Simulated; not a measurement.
# Ag6As4, PBE: a self-consistent calculation at fixed positions

Program: an electronic-structure code (development build), plane waves with its own PAW datasets. The cell is a known structure type with other elements put in, then strained and with its atoms displaced. It was generated, and needn't be a real material.

## Input

Lengths are in Å, energies in eV and positions fractional. Keys for the starting density, mixing and convergence are left out.

```yaml
crystal:
  lattice:
    - [6.19887, -0.075072, 0.066495]
    - [-0.075072, 6.037607, 0.05663]
    - [0.066495, 0.05663, 5.657616]
  atoms:
    - { symbol: Ag, position: [0.007189, 0.474488, 0.532874] }
    - { symbol: Ag, position: [0.988061, 0.492253, 0.047267] }
    - { symbol: Ag, position: [0.502243, 0.027789, 0.479099] }
    - { symbol: Ag, position: [0.913464, 0.008184, 0.583918] }
    - { symbol: Ag, position: [0.505205, 0.027467, 0.035335] }
    - { symbol: Ag, position: [0.464163, 0.486118, 0.020418] }
    - { symbol: As, position: [0.228211, 0.187248, 0.234628] }
    - { symbol: As, position: [0.279821, 0.761969, 0.73972] }
    - { symbol: As, position: [0.753499, 0.781811, 0.260962] }
    - { symbol: As, position: [0.76128, 0.269036, 0.737567] }
kpoints:
  mp_grid: { grid: [3, 3, 3], shift: [0.0, 0.0, 0.5] }
magnetization:
  spin_polarized: false
scf:
  occupations: { method: fermi_dirac }
  lower_state_search: "off"
hamiltonian:
  pseudopotentials: { kind: paw }
  xc: pbe
basis:
  ecutwfc: 420
```

## Result

- Free energy: -64961.3756 eV per cell, -6496.1376 eV per atom (its zero depends on the PAW datasets)
- Energy extrapolated to zero smearing: -64961.2897 eV per cell
- Valence electrons: 174
- k-points at the start of the run: 14
- Spin: not polarised

Electrons near each atom are the smooth valence density's integral over a sphere (radii in Å: Ag 1.40, As 1.40). The spheres may overlap, only waves up to 11 Å⁻¹ are summed, and the values aren't ionic charges.

| Atom | Electrons |
|---|---|
| Ag 1 | 18.26 |
| Ag 2 | 18.11 |
| Ag 3 | 18.41 |
| Ag 4 | 18.52 |
| Ag 5 | 18.39 |
| Ag 6 | 18.08 |
| As 7 | 14.26 |
| As 8 | 13.96 |
| As 9 | 14.08 |
| As 10 | 14.84 |

Long-wave Fourier components of the smooth valence density, as its integral over the cell times exp(-iG·r), in electrons:

| h k l | d, Å | Re | Im |
|---|---|---|---|
| 1 0 0 | 6.196 | -1.51 | 6.63 |
| 0 1 0 | 6.035 | 6.92 | -10.9 |
| 0 0 1 | 5.656 | 0.01 | -1.04 |
| 1 -1 0 | 4.378 | -33.4 | 8.73 |
| 1 1 0 | 4.271 | -30.9 | 5.37 |
| 1 0 1 | 4.226 | -29.6 | -1.12 |
| 0 1 1 | 4.168 | -27.4 | -2.42 |
| 1 0 -1 | 4.131 | -21.7 | -19.3 |
| 0 1 -1 | 4.087 | -27.7 | 1.20 |
| 1 -1 1 | 3.465 | -0.84 | -40.9 |
| 1 -1 -1 | 3.459 | 12.3 | 24.7 |
| 1 1 1 | 3.458 | 1.27 | 49.9 |
| 1 1 -1 | 3.360 | 1.56 | -52.3 |
| 2 0 0 | 3.098 | 29.1 | 19.5 |

This state isn't known to be the ground state.
